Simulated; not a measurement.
# Re4W4B4, a composed functional: a self-consistent calculation at fixed positions

Program: an electronic-structure code (development build), plane waves with its own PAW datasets. The cell is a known structure type with other elements put in, at an estimated volume. It was generated, and needn't be a real material.

## Input

Lengths are in Å, energies in eV and positions fractional. Keys for the starting density, mixing and convergence are left out.

```yaml
crystal:
  lattice:
    - [5.862891, 0.0, 0.0]
    - [0.0, 3.34355, 0.0]
    - [0.0, 0.0, 6.803361]
  atoms:
    - { symbol: Re, position: [0.021, 0.25, 0.18] }
    - { symbol: Re, position: [0.479, 0.75, 0.68] }
    - { symbol: Re, position: [0.521, 0.25, 0.32] }
    - { symbol: Re, position: [0.979, 0.75, 0.82] }
    - { symbol: W, position: [0.142, 0.25, 0.561] }
    - { symbol: W, position: [0.358, 0.75, 0.061] }
    - { symbol: W, position: [0.642, 0.25, 0.939] }
    - { symbol: W, position: [0.858, 0.75, 0.439] }
    - { symbol: B, position: [0.765, 0.25, 0.623] }
    - { symbol: B, position: [0.735, 0.75, 0.123] }
    - { symbol: B, position: [0.265, 0.25, 0.877] }
    - { symbol: B, position: [0.235, 0.75, 0.377] }
kpoints:
  mp_grid: { grid: [3, 5, 3], shift: [0.0, 0.5, 0.0] }
magnetization:
  spin_polarized: false
scf:
  occupations: { method: cold, width: 0.0734 }
  lower_state_search: "off"
hamiltonian:
  pseudopotentials: { kind: paw }
  xc: { exchange: { rpw86: 0.45, b88: 0.55 }, correlation: lyp }
basis:
  ecutwfc: 420
```

## Result

- Free energy: -85957.8897 eV per cell, -7163.1575 eV per atom (its zero depends on the PAW datasets)
- Energy extrapolated to zero smearing: -85957.8896 eV per cell
- Valence electrons: 128
- k-points at the start of the run: 12
- Spin: not polarised

Electrons near each atom are the smooth valence density's integral over a sphere (radii in Å: Re 1.40, W 1.40, B 1.15). The spheres may overlap, only waves up to 11 Å⁻¹ are summed, and the values aren't ionic charges.

| Atom | Electrons |
|---|---|
| Re 1 | 14.08 |
| Re 2 | 14.08 |
| Re 3 | 14.08 |
| Re 4 | 14.08 |
| W 5 | 13.49 |
| W 6 | 13.49 |
| W 7 | 13.49 |
| W 8 | 13.49 |
| B 9 | 3.44 |
| B 10 | 3.44 |
| B 11 | 3.44 |
| B 12 | 3.44 |

Long-wave Fourier components of the smooth valence density, as its integral over the cell times exp(-iG·r), in electrons:

| h k l | d, Å | Re | Im |
|---|---|---|---|
| 1 0 1 | 4.441 | -5.66 | 0.00 |
| 1 0 -1 | 4.441 | -5.66 | 0.00 |
| 0 0 2 | 3.402 | 0.76 | 0.00 |
| 0 1 1 | 3.001 | -14.8 | 0.00 |
| 0 1 -1 | 3.001 | 14.8 | 0.00 |
| 1 0 2 | 2.942 | -13.2 | 0.00 |
| 1 0 -2 | 2.942 | 13.2 | 0.00 |
| 2 0 0 | 2.931 | 19.6 | 0.00 |
| 2 0 1 | 2.692 | 1.98 | 0.00 |
| 2 0 -1 | 2.692 | -1.98 | 0.00 |
| 1 1 1 | 2.671 | 13.5 | 0.00 |
| 1 1 -1 | 2.671 | 13.5 | 0.00 |
| 1 -1 1 | 2.671 | -13.5 | 0.00 |
| 1 -1 -1 | 2.671 | -13.5 | 0.00 |

This state isn't known to be the ground state.
